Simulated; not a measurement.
# Mo2Rb4O8, r2SCAN +U: a self-consistent calculation at fixed positions

Program: an electronic-structure code (development build), plane waves with its own PAW datasets. The cell matches entry 2107023 of the Crystallography Open Database, at 0.982 times its volume per atom.

## Input

Lengths are in Å, energies in eV and positions fractional. Keys for the starting density, mixing and convergence are left out.

```yaml
crystal:
  lattice:
    - [0.0, 6.214302, 0.0]
    - [6.370827, -3.107151, 0.0]
    - [3.372349, 0.0, -7.026047]
  atoms:
    - { symbol: Mo, position: [0.174, 0.348, 0.773] }
    - { symbol: Mo, position: [0.826, 0.652, 0.227] }
    - { symbol: Rb, position: [0.515, 0.03, 0.763] }
    - { symbol: Rb, position: [0.485, 0.97, 0.237] }
    - { symbol: O, position: [0.336, 0.672, 0.623] }
    - { symbol: O, position: [0.664, 0.328, 0.377] }
    - { symbol: O, position: [0.084, 0.168, 0.649] }
    - { symbol: O, position: [0.916, 0.832, 0.351] }
    - { symbol: Rb, position: [0.848, 0.696, 0.731] }
    - { symbol: Rb, position: [0.152, 0.304, 0.269] }
    - { symbol: O, position: [0.38, 0.282, 0.926] }
    - { symbol: O, position: [0.098, 0.718, 0.074] }
    - { symbol: O, position: [0.62, 0.718, 0.074] }
    - { symbol: O, position: [0.902, 0.282, 0.926] }
kpoints:
  mp_grid: { grid: [4, 3, 3], shift: [0.0, 0.5, 0.0] }
magnetization:
  spin_polarized: false
scf:
  occupations: { method: fermi_dirac, width: 0.0583 }
  lower_state_search: "off"
hamiltonian:
  pseudopotentials: { kind: paw }
  xc: r2scan
  hubbard:
    projectors: all-electron-ortho-atomic
    sites: [{ species: Mo, l: d, u_eff: 2.85 }]
basis:
  ecutwfc: 500
```

## Result

- Free energy: -27599.0514 eV per cell, -1971.3608 eV per atom (its zero depends on the PAW datasets)
- Energy extrapolated to zero smearing: -27599.0514 eV per cell
- Valence electrons: 112
- k-points at the start of the run: 19
- Spin: not polarised

Electrons near each atom are the smooth valence density's integral over a sphere (radii in Å: Mo 1.40, Rb 1.40, O 0.95). The spheres may overlap, only waves up to 11 Å⁻¹ are summed, and the values aren't ionic charges.

| Atom | Electrons |
|---|---|
| Mo 1 | 13.73 |
| Mo 2 | 13.73 |
| Rb 3 | 7.49 |
| Rb 4 | 7.49 |
| O 5 | 5.64 |
| O 6 | 5.64 |
| O 7 | 5.72 |
| O 8 | 5.72 |
| Rb 9 | 7.48 |
| Rb 10 | 7.48 |
| O 11 | 5.67 |
| O 12 | 5.67 |
| O 13 | 5.67 |
| O 14 | 5.67 |

Eigenvalues of the Hubbard occupation matrices (for one spin):

- Mo 1 4d: 0.40 0.40 0.40 0.41 0.41
- Mo 2 4d: 0.40 0.40 0.40 0.41 0.41

Long-wave Fourier components of the smooth valence density, as its integral over the cell times exp(-iG·r), in electrons:

| h k l | d, Å | Re | Im |
|---|---|---|---|
| 0 0 1 | 7.026 | 8.56 | 0.00 |
| 0 1 1 | 5.859 | 15.0 | 0.00 |
| 0 1 0 | 5.744 | -8.23 | 0.00 |
| 1 0 0 | 5.466 | 9.34 | 0.00 |
| 1 -1 0 | 5.466 | 9.34 | 0.00 |
| 1 0 1 | 4.822 | 17.2 | 0.00 |
| 1 -1 -1 | 4.822 | 17.2 | 0.00 |
| 1 0 -1 | 3.939 | -18.4 | 0.00 |
| 1 -1 1 | 3.939 | -18.4 | 0.00 |
| 0 1 2 | 3.822 | 22.7 | 0.00 |
| 0 1 -1 | 3.726 | -19.7 | 0.00 |
| 0 0 2 | 3.513 | -26.9 | 0.00 |
| 1 1 1 | 3.488 | -9.39 | 0.00 |
| 1 -2 -1 | 3.488 | -9.39 | 0.00 |

This state isn't known to be the ground state.
